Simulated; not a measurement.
# CeRu2Si2, a composed functional: a self-consistent calculation at fixed positions

Program: an electronic-structure code (development build), plane waves with its own PAW datasets. The cell is a known structure type with other elements put in, at an estimated volume. It was generated, and needn't be a real material.

## Input

Lengths are in Å, energies in eV and positions fractional. Keys for the starting density, mixing and convergence are left out.

```yaml
crystal:
  lattice:
    - [0.0, 4.185711, 0.0]
    - [4.185711, 0.0, 0.0]
    - [2.092856, 2.092856, -4.935342]
  atoms:
    - { symbol: Ce, position: [0.0, 0.0, 0.0] }
    - { symbol: Ru, position: [0.75, 0.25, 0.5] }
    - { symbol: Ru, position: [0.25, 0.75, 0.5] }
    - { symbol: Si, position: [0.375, 0.375, 0.25] }
    - { symbol: Si, position: [0.625, 0.625, 0.75] }
kpoints:
  mp_grid: { grid: [3, 3, 2], shift: [0, 0, 0] }
magnetization:
  spin_polarized: false
scf:
  occupations: { method: cold, width: 0.1441 }
hamiltonian:
  pseudopotentials: { kind: paw }
  xc:
    exchange: pbe
    correlation: pbe
    exx: { coeff: 0.179, omega: 0.147 }
basis:
  ecutwfc: 420
```

## Result

The hybrid ran on the mesh above. Its free energy and density were then corrected to a 5×5×4 mesh, by adding the change that a PBE run showed between the two meshes.

- Free energy: -19614.2497 eV per cell, -3922.8499 eV per atom (its zero depends on the PAW datasets)
- Valence electrons: 52
- k-points at the start of the run: 8
- Spin: not polarised

Electrons near each atom are the smooth valence density's integral over a sphere (radii in Å: Ce 1.40, Ru 1.40, Si 1.40). The spheres may overlap, only waves up to 11 Å⁻¹ are summed, and the values aren't ionic charges.

| Atom | Electrons |
|---|---|
| Ce 1 | 9.20 |
| Ru 2 | 15.38 |
| Ru 3 | 15.38 |
| Si 4 | 3.84 |
| Si 5 | 3.84 |

Long-wave Fourier components of the smooth valence density, as its integral over the cell times exp(-iG·r), in electrons:

| h k l | d, Å | Re | Im |
|---|---|---|---|
| 0 0 1 | 4.935 | -18.3 | 0.00 |
| 0 1 0 | 3.853 | 3.78 | 0.00 |
| 0 1 1 | 3.853 | 3.77 | 0.00 |
| 1 0 0 | 3.853 | 3.78 | 0.00 |
| 1 0 1 | 3.853 | 3.77 | 0.00 |
| 1 1 1 | 2.960 | -12.8 | 0.00 |
| 1 -1 0 | 2.960 | -12.7 | 0.00 |
| 0 1 2 | 2.587 | 4.17 | 0.00 |
| 1 0 2 | 2.587 | 4.17 | 0.00 |
| 0 1 -1 | 2.587 | 4.17 | 0.00 |
| 1 0 -1 | 2.587 | 4.17 | 0.00 |
| 1 1 2 | 2.538 | 19.2 | 0.00 |
| 1 1 0 | 2.538 | 19.2 | 0.00 |
| 1 -1 1 | 2.538 | 19.2 | 0.00 |

This state isn't known to be the ground state.
